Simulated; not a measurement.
# Bi4Pr2Au2, PBE: a self-consistent calculation at fixed positions

Program: an electronic-structure code (development build), plane waves with its own PAW datasets. The cell is strained, with displaced atoms. It was generated, and needn't be a real material.

## Input

Lengths are in Å, energies in eV and positions fractional. Keys for the starting density, mixing and convergence are left out.

```yaml
crystal:
  lattice:
    - [4.59555, 0.006972, -0.01669]
    - [0.006972, 4.441688, 0.00302]
    - [-0.035624, 0.006445, 9.712978]
  atoms:
    - { symbol: Bi, position: [0.208364, 0.257167, 0.816583] }
    - { symbol: Bi, position: [0.751139, 0.777202, 0.17871] }
    - { symbol: Pr, position: [0.736293, 0.749165, 0.75658] }
    - { symbol: Pr, position: [0.250677, 0.248292, 0.239807] }
    - { symbol: Bi, position: [0.758574, 0.244849, 0.511925] }
    - { symbol: Bi, position: [0.239829, 0.738976, 0.484074] }
    - { symbol: Au, position: [0.71411, 0.257089, 0.00259] }
    - { symbol: Au, position: [0.224556, 0.78448, 0.997233] }
kpoints:
  mp_grid: { grid: [4, 4, 2], shift: [0.0, 0.5, 0.0] }
magnetization:
  spin_polarized: false
scf:
  occupations: { method: fermi_dirac }
  lower_state_search: "off"
hamiltonian:
  pseudopotentials: { kind: paw }
  xc: pbe
basis:
  ecutwfc: 420
```

## Result

- Free energy: -89756.7930 eV per cell, -11219.5991 eV per atom (its zero depends on the PAW datasets)
- Energy extrapolated to zero smearing: -89756.3749 eV per cell
- Valence electrons: 124
- k-points at the start of the run: 16
- Spin: not polarised

Electrons near each atom are the smooth valence density's integral over a sphere (radii in Å: Bi 1.40, Pr 1.40, Au 1.40). The spheres may overlap, only waves up to 11 Å⁻¹ are summed, and the values aren't ionic charges.

| Atom | Electrons |
|---|---|
| Bi 1 | 13.01 |
| Bi 2 | 13.02 |
| Pr 3 | 10.49 |
| Pr 4 | 10.49 |
| Bi 5 | 12.93 |
| Bi 6 | 12.93 |
| Au 7 | 17.97 |
| Au 8 | 17.97 |

Long-wave Fourier components of the smooth valence density, as its integral over the cell times exp(-iG·r), in electrons:

| h k l | d, Å | Re | Im |
|---|---|---|---|
| 0 0 1 | 9.713 | 21.3 | -0.14 |
| 0 0 2 | 4.856 | 20.9 | -0.25 |
| 1 0 0 | 4.595 | 2.48 | 0.16 |
| 0 1 0 | 4.442 | 3.58 | -0.51 |
| 1 0 -1 | 4.166 | -2.28 | -1.80 |
| 1 0 1 | 4.142 | 0.17 | 1.85 |
| 0 1 1 | 4.041 | 7.48 | -2.22 |
| 0 1 -1 | 4.037 | -0.69 | 1.73 |
| 1 0 -2 | 3.350 | -16.6 | -1.72 |
| 1 0 2 | 3.326 | 14.8 | 1.93 |
| 0 1 2 | 3.280 | 9.03 | -1.46 |
| 0 1 -2 | 3.275 | -6.75 | 1.58 |
| 0 0 3 | 3.238 | -9.94 | -1.38 |
| 1 1 0 | 3.199 | 12.7 | 1.56 |

This state isn't known to be the ground state.
